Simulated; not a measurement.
# SnHgK2Se4, r2SCAN: a self-consistent calculation at fixed positions

Program: an electronic-structure code (development build), plane waves with its own PAW datasets. The cell is strained, with displaced atoms. It was generated, and needn't be a real material.

## Input

Lengths are in Å, energies in eV and positions fractional. Keys for the starting density, mixing and convergence are left out.

```yaml
crystal:
  lattice:
    - [-4.00981, 4.058149, 3.567633]
    - [3.984514, -4.05992, 3.540322]
    - [4.054426, 4.104535, -3.569689]
  atoms:
    - { symbol: Sn, position: [0.494916, 0.477445, 0.989242] }
    - { symbol: Hg, position: [0.004848, 0.998286, 0.021004] }
    - { symbol: K, position: [0.481809, 0.022548, 0.490392] }
    - { symbol: K, position: [0.032718, 0.524765, 0.49702] }
    - { symbol: Se, position: [0.588902, 0.57264, 0.654107] }
    - { symbol: Se, position: [0.419766, 0.032184, 0.991913] }
    - { symbol: Se, position: [0.939591, 0.905745, 0.322863] }
    - { symbol: Se, position: [0.085361, 0.426607, 0.01018] }
kpoints:
  mp_grid: { grid: [4, 4, 3], shift: [0.0, 0.5, 0.5] }
magnetization:
  spin_polarized: false
scf:
  occupations: { method: cold, width: 0.2043 }
  lower_state_search: "off"
hamiltonian:
  pseudopotentials: { kind: paw }
  xc: r2scan
basis:
  ecutwfc: 500
```

## Result

- Free energy: -44869.9225 eV per cell, -5608.7403 eV per atom (its zero depends on the PAW datasets)
- Energy extrapolated to zero smearing: -44869.9225 eV per cell
- Valence electrons: 116
- k-points at the start of the run: 24
- Spin: not polarised

Electrons near each atom are the smooth valence density's integral over a sphere (radii in Å: Sn 1.40, Hg 1.40, K 1.40, Se 1.40). The spheres may overlap, only waves up to 11 Å⁻¹ are summed, and the values aren't ionic charges.

| Atom | Electrons |
|---|---|
| Sn 1 | 12.04 |
| Hg 2 | 18.67 |
| K 3 | 7.85 |
| K 4 | 7.84 |
| Se 5 | 14.98 |
| Se 6 | 14.93 |
| Se 7 | 15.10 |
| Se 8 | 14.95 |

Long-wave Fourier components of the smooth valence density, as its integral over the cell times exp(-iG·r), in electrons:

| h k l | d, Å | Re | Im |
|---|---|---|---|
| 0 0 1 | 5.759 | 28.2 | -3.29 |
| 1 -1 0 | 5.696 | 23.9 | -5.22 |
| 0 1 -1 | 5.362 | 7.14 | 5.08 |
| 1 0 0 | 5.359 | 6.46 | -4.50 |
| 1 0 -1 | 5.344 | 8.12 | 6.55 |
| 0 1 0 | 5.306 | 6.04 | 3.63 |
| 1 -1 1 | 4.081 | 7.51 | 2.29 |
| 1 -1 -1 | 4.019 | 8.06 | 5.51 |
| 1 1 -1 | 3.554 | -13.8 | -0.72 |
| 0 1 -2 | 3.256 | 3.79 | -29.5 |
| 1 0 1 | 3.246 | 3.86 | -36.4 |
| 1 0 -2 | 3.236 | -1.13 | -28.6 |
| 2 -1 0 | 3.232 | 10.3 | 34.1 |
| 1 -2 1 | 3.224 | -3.53 | -30.0 |

This state isn't known to be the ground state.
